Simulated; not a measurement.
# O24S6Cd6, a composed functional: a self-consistent calculation at fixed positions

Program: an electronic-structure code (development build), plane waves with its own PAW datasets. The cell is a slab in vacuum. It was generated, and needn't be a real material.

## Input

Lengths are in Å, energies in eV and positions fractional. Keys for the starting density, mixing and convergence are left out.

```yaml
crystal:
  lattice:
    - [4.829243, 0.0, 0.0]
    - [0.021472, 6.717961, 0.0]
    - [0.0, 0.0, 23.269849]
  atoms:
    - { symbol: O, position: [0.682876, 0.002426, 0.076255] }
    - { symbol: O, position: [0.653944, 0.996869, 0.278835] }
    - { symbol: O, position: [0.671032, 0.995664, 0.489268] }
    - { symbol: O, position: [0.173911, 0.497774, 0.13274] }
    - { symbol: O, position: [0.174196, 0.492674, 0.334942] }
    - { symbol: O, position: [0.17107, 0.499519, 0.544956] }
    - { symbol: S, position: [0.729331, 0.008497, 0.136613] }
    - { symbol: S, position: [0.710274, 0.019201, 0.3467] }
    - { symbol: S, position: [0.737897, 4.0e-05, 0.551353] }
    - { symbol: S, position: [0.23158, 0.509126, 0.064104] }
    - { symbol: S, position: [0.248971, 0.512477, 0.277973] }
    - { symbol: S, position: [0.232161, 0.500658, 0.485806] }
    - { symbol: O, position: [0.044038, 0.006858, 0.145383] }
    - { symbol: O, position: [0.058652, 0.001345, 0.350539] }
    - { symbol: O, position: [0.064144, 0.004135, 0.55475] }
    - { symbol: O, position: [0.542345, 0.504962, 0.064663] }
    - { symbol: O, position: [0.538258, 0.494415, 0.269216] }
    - { symbol: O, position: [0.52832, 0.497847, 0.475613] }
    - { symbol: Cd, position: [0.264998, 0.995137, 0.029365] }
    - { symbol: Cd, position: [0.252731, 0.992479, 0.2388] }
    - { symbol: Cd, position: [0.250424, 0.003711, 0.441501] }
    - { symbol: Cd, position: [0.753591, 0.493434, 0.176364] }
    - { symbol: Cd, position: [0.737986, 0.507222, 0.38156] }
    - { symbol: Cd, position: [0.76227, 0.489876, 0.587349] }
    - { symbol: O, position: [0.602017, 0.162237, 0.166567] }
    - { symbol: O, position: [0.576885, 0.175513, 0.374082] }
    - { symbol: O, position: [0.627061, 0.167777, 0.579334] }
    - { symbol: O, position: [0.607063, 0.836411, 0.163685] }
    - { symbol: O, position: [0.601117, 0.822663, 0.368863] }
    - { symbol: O, position: [0.599939, 0.823262, 0.578445] }
    - { symbol: O, position: [0.093343, 0.685332, 0.0381] }
    - { symbol: O, position: [0.107301, 0.676812, 0.241479] }
    - { symbol: O, position: [0.104686, 0.663411, 0.454244] }
    - { symbol: O, position: [0.118912, 0.320946, 0.043208] }
    - { symbol: O, position: [0.114393, 0.326716, 0.243976] }
    - { symbol: O, position: [0.11129, 0.302686, 0.453395] }
kpoints:
  mp_grid: { grid: [4, 3, 1], shift: [0.0, 0.5, 0.0] }
magnetization:
  spin_polarized: false
scf:
  occupations: { method: fermi_dirac, width: 0.0598 }
  lower_state_search: "off"
hamiltonian:
  pseudopotentials: { kind: paw }
  xc: { exchange: b88, correlation: vwn5 }
basis:
  ecutwfc: 420
```

## Result

- Free energy: -69320.4513 eV per cell, -1925.5681 eV per atom (its zero depends on the PAW datasets)
- Energy extrapolated to zero smearing: -69320.4392 eV per cell
- Valence electrons: 300
- k-points at the start of the run: 7
- Spin: not polarised

Electrons near each atom are the smooth valence density's integral over a sphere (radii in Å: O 0.95, S 1.32, Cd 1.40). The spheres may overlap, only waves up to 11 Å⁻¹ are summed, and the values aren't ionic charges.

| Atom | Electrons |
|---|---|
| O 1 | 6.04 |
| O 2 | 5.79 |
| O 3 | 5.96 |
| O 4 | 5.76 |
| O 5 | 6.10 |
| O 6 | 6.07 |
| S 7 | 10.87 |
| S 8 | 9.10 |
| S 9 | 9.95 |
| S 10 | 9.45 |
| S 11 | 10.11 |
| S 12 | 10.15 |
| O 13 | 5.88 |
| O 14 | 5.69 |
| O 15 | 5.79 |
| O 16 | 5.88 |
| O 17 | 6.04 |
| O 18 | 6.00 |
| Cd 19 | 18.39 |
| Cd 20 | 18.54 |
| Cd 21 | 18.54 |
| Cd 22 | 18.41 |
| Cd 23 | 18.38 |
| Cd 24 | 18.41 |
| O 25 | 6.11 |
| O 26 | 6.08 |
| O 27 | 6.05 |
| O 28 | 6.03 |
| O 29 | 5.92 |
| O 30 | 5.88 |
| O 31 | 5.91 |
| O 32 | 5.87 |
| O 33 | 6.00 |
| O 34 | 5.95 |
| O 35 | 5.81 |
| O 36 | 5.80 |

Long-wave Fourier components of the smooth valence density, as its integral over the cell times exp(-iG·r), in electrons:

| h k l | d, Å | Re | Im |
|---|---|---|---|
| 0 0 1 | 23.270 | -52.0 | -133 |
| 0 0 2 | 11.635 | 37.0 | -34.7 |
| 0 0 3 | 7.757 | -18.2 | -7.21 |
| 0 1 0 | 6.718 | 1.93 | -1.12 |
| 0 1 1 | 6.454 | 12.7 | -3.45 |
| 0 1 -1 | 6.454 | 12.1 | 7.81 |
| 0 1 2 | 5.818 | 6.31 | 7.10 |
| 0 1 -2 | 5.818 | 8.47 | -8.08 |
| 0 0 4 | 5.817 | 2.50 | -22.0 |
| 0 1 3 | 5.078 | 3.69 | -5.88 |
| 0 1 -3 | 5.078 | 3.98 | 10.2 |
| 1 0 0 | 4.829 | -3.72 | -3.40 |
| 1 0 1 | 4.729 | -8.32 | -22.5 |
| 1 0 -1 | 4.729 | 16.8 | -27.0 |

This state isn't known to be the ground state.
